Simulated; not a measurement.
# SrTiO3, r2SCAN +U: a self-consistent calculation at fixed positions

Program: an electronic-structure code (development build), plane waves with its own PAW datasets. The cell is strained, with displaced atoms. It was generated, and needn't be a real material.

## Input

Lengths are in Å, energies in eV and positions fractional. Keys for the starting density, mixing and convergence are left out.

```yaml
crystal:
  lattice:
    - [3.957801, -0.063281, 0.093522]
    - [-0.063281, 3.96242, -0.061924]
    - [0.093522, -0.061924, 3.969328]
  atoms:
    - { symbol: Sr, position: [0.006966, 0.988506, 0.987949] }
    - { symbol: Ti, position: [0.484224, 0.457594, 0.456988] }
    - { symbol: O, position: [0.99008, 0.544707, 0.514091] }
    - { symbol: O, position: [0.424377, 0.980208, 0.532675] }
    - { symbol: O, position: [0.486408, 0.511924, 0.014595] }
kpoints:
  mp_grid: { grid: [5, 5, 5], shift: [0.0, 0.0, 0.5] }
magnetization:
  spin_polarized: true
scf:
  occupations: { method: cold, width: 0.047 }
hamiltonian:
  pseudopotentials: { kind: paw }
  xc: r2scan
  hubbard:
    projectors: all-electron-ortho-atomic
    sites: [{ species: Ti, l: d, u_eff: 1.49 }]
basis:
  ecutwfc: 500
```

## Result

- Free energy: -7772.6408 eV per cell, -1554.5282 eV per atom (its zero depends on the PAW datasets)
- Energy extrapolated to zero smearing: -7772.6408 eV per cell
- Valence electrons: 40
- k-points at the start of the run: 63
- Spin: collinear, with every site's spin moment under 0.01 μB

Electrons near each atom are the smooth valence density's integral over a sphere (radii in Å: Sr 1.40, Ti 1.40, O 0.95). The spheres may overlap, only waves up to 11 Å⁻¹ are summed, and the values aren't ionic charges.

| Atom | Electrons |
|---|---|
| Sr 1 | 8.07 |
| Ti 2 | 11.86 |
| O 3 | 5.74 |
| O 4 | 5.75 |
| O 5 | 5.78 |

Eigenvalues of the Hubbard occupation matrices (spin up; spin down):

- Ti 2 3d: 0.17 0.19 0.20 0.28 0.29; 0.17 0.19 0.20 0.28 0.29

Long-wave Fourier components of the smooth valence density, as its integral over the cell times exp(-iG·r), in electrons:

| h k l | d, Å | Re | Im |
|---|---|---|---|
| 0 0 1 | 3.965 | -7.26 | -0.78 |
| 0 1 0 | 3.959 | -7.15 | 0.68 |
| 1 0 0 | 3.953 | -6.97 | -3.62 |
| 1 0 1 | 2.867 | 6.18 | 3.97 |
| 0 1 -1 | 2.845 | 6.89 | -2.40 |
| 1 -1 0 | 2.842 | 7.10 | -3.97 |
| 0 1 1 | 2.760 | 5.34 | 3.60 |
| 1 1 0 | 2.755 | 6.88 | 1.06 |
| 1 0 -1 | 2.736 | 5.51 | -0.35 |
| 1 -1 1 | 2.372 | 8.70 | 0.99 |
| 1 1 1 | 2.275 | 8.93 | -3.03 |
| 1 -1 -1 | 2.252 | 7.65 | 6.07 |
| 1 1 -1 | 2.251 | 7.07 | 1.83 |
| 0 0 2 | 1.982 | 14.9 | 0.42 |

This state isn't known to be the ground state.
